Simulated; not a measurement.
# In2Ge2Li2, PBE0: a self-consistent calculation at fixed positions

Program: an electronic-structure code (development build), plane waves with its own PAW datasets. The cell is a known structure type with other elements put in, at an estimated volume. It was generated, and needn't be a real material.

## Input

Lengths are in Å, energies in eV and positions fractional. Keys for the starting density, mixing and convergence are left out.

```yaml
crystal:
  lattice:
    - [4.394139, 0.0, 0.0]
    - [-2.197069, 3.80544, 0.0]
    - [0.0, 0.0, 7.139028]
  atoms:
    - { symbol: In, position: [0.3333, 0.6667, 0.059] }
    - { symbol: In, position: [0.6666, 0.3333, 0.559] }
    - { symbol: Ge, position: [0.3333, 0.6667, 0.444] }
    - { symbol: Ge, position: [0.6666, 0.3333, 0.944] }
    - { symbol: Li, position: [0.0, 0.0, 0.247] }
    - { symbol: Li, position: [0.0, 0.0, 0.747] }
kpoints:
  mp_grid: { grid: [3, 3, 2], shift: [0, 0, 0] }
magnetization:
  spin_polarized: false
scf:
  occupations: { method: cold, width: 0.0107 }
hamiltonian:
  pseudopotentials: { kind: paw }
  xc: pbe0
basis:
  ecutwfc: 420
```

## Result

The hybrid ran on the mesh above. Its free energy and density were then corrected to a 5×5×3 mesh, by adding the change that a PBE run showed between the two meshes.

- Free energy: -20204.4202 eV per cell, -3367.4034 eV per atom (its zero depends on the PAW datasets)
- Valence electrons: 60
- k-points at the start of the run: 8
- Spin: not polarised

Electrons near each atom are the smooth valence density's integral over a sphere (radii in Å: In 1.40, Ge 1.40, Li 1.40). The spheres may overlap, only waves up to 11 Å⁻¹ are summed, and the values aren't ionic charges.

| Atom | Electrons |
|---|---|
| In 1 | 11.57 |
| In 2 | 11.57 |
| Ge 3 | 13.05 |
| Ge 4 | 13.05 |
| Li 5 | 2.55 |
| Li 6 | 2.55 |

Long-wave Fourier components of the smooth valence density, as the integral over the cell of the density times exp(-iG·r), in electrons:

| h k l | d, Å | Re | Im |
|---|---|---|---|
| 0 1 0 | 3.805 | -15.9 | 0.00 |
| 1 0 0 | 3.805 | -15.9 | -0.01 |
| 1 -1 0 | 3.805 | -15.9 | -0.01 |
| 0 0 2 | 3.570 | 25.0 | 1.94 |
| 0 1 1 | 3.358 | 11.4 | -3.43 |
| 0 1 -1 | 3.358 | -11.4 | -3.43 |
| 1 0 1 | 3.358 | -11.4 | 3.42 |
| 1 0 -1 | 3.358 | 11.4 | 3.43 |
| 1 -1 1 | 3.358 | 11.4 | -3.42 |
| 1 -1 -1 | 3.358 | -11.4 | -3.43 |
| 0 1 2 | 2.603 | -14.9 | -1.39 |
| 0 1 -2 | 2.603 | -14.9 | 1.39 |
| 1 0 2 | 2.603 | -14.9 | -1.40 |
| 1 0 -2 | 2.603 | -14.9 | 1.39 |

This state isn't known to be the ground state.
